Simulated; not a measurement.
# ICr2S4, a composed functional: a self-consistent calculation at fixed positions

Program: an electronic-structure code (development build), plane waves with its own PAW datasets. The cell is a known structure type with other elements put in, at an estimated volume. It was generated, and needn't be a real material.

## Input

Lengths are in Å, energies in eV and positions fractional. Keys for the starting density, mixing and convergence are left out.

```yaml
crystal:
  lattice:
    - [0.0, 3.721163, 0.0]
    - [6.463073, 0.0, 0.0]
    - [-3.120478, 1.860582, -6.059468]
  atoms:
    - { symbol: I, position: [0.5, 0.5, 0.0] }
    - { symbol: Cr, position: [0.242, 0.7673, 0.516] }
    - { symbol: Cr, position: [0.758, 0.2327, 0.484] }
    - { symbol: S, position: [0.87, 0.478, 0.26] }
    - { symbol: S, position: [0.13, 0.522, 0.74] }
    - { symbol: S, position: [0.381, 0.942, 0.238] }
    - { symbol: S, position: [0.619, 0.058, 0.762] }
kpoints:
  mp_grid: { grid: [5, 3, 3], shift: [0.5, 0.5, 0.5] }
magnetization:
  spin_polarized: false
scf:
  occupations: { method: fermi_dirac, width: 0.0118 }
  lower_state_search: "off"
hamiltonian:
  pseudopotentials: { kind: paw }
  xc: { exchange: r2scan, correlation: pbesol }
basis:
  ecutwfc: 500
```

## Result

- Free energy: -17939.5028 eV per cell, -2562.7861 eV per atom (its zero depends on the PAW datasets)
- Energy extrapolated to zero smearing: -17939.5008 eV per cell
- Valence electrons: 69
- k-points at the start of the run: 23
- Spin: not polarised

Electrons near each atom are the smooth valence density's integral over a sphere (radii in Å: I 1.40, Cr 1.40, S 1.32). The spheres may overlap, only waves up to 11 Å⁻¹ are summed, and the values aren't ionic charges.

| Atom | Electrons |
|---|---|
| I 1 | 15.08 |
| Cr 2 | 12.85 |
| Cr 3 | 12.85 |
| S 4 | 5.36 |
| S 5 | 5.36 |
| S 6 | 5.29 |
| S 7 | 5.29 |

Long-wave Fourier components of the smooth valence density, as its integral over the cell times exp(-iG·r), in electrons:

| h k l | d, Å | Re | Im |
|---|---|---|---|
| 0 0 1 | 6.059 | -10.0 | 0.00 |
| 0 1 0 | 5.746 | -12.0 | 0.00 |
| 0 1 -1 | 5.659 | -15.1 | 0.00 |
| 1 0 0 | 3.557 | -10.6 | 0.00 |
| 1 0 1 | 3.557 | -10.6 | 0.00 |
| 0 1 1 | 3.454 | -12.9 | 0.00 |
| 0 1 -2 | 3.397 | -12.7 | 0.00 |
| 0 2 -1 | 3.231 | 24.3 | 0.00 |
| 1 1 0 | 3.225 | 24.0 | 0.00 |
| 1 -1 1 | 3.225 | 24.0 | 0.00 |
| 0 0 2 | 3.030 | 17.9 | 0.00 |
| 0 2 0 | 2.873 | 0.29 | 0.00 |
| 1 -1 0 | 2.858 | -16.3 | 0.00 |
| 1 1 1 | 2.858 | -16.3 | 0.00 |

This state isn't known to be the ground state.
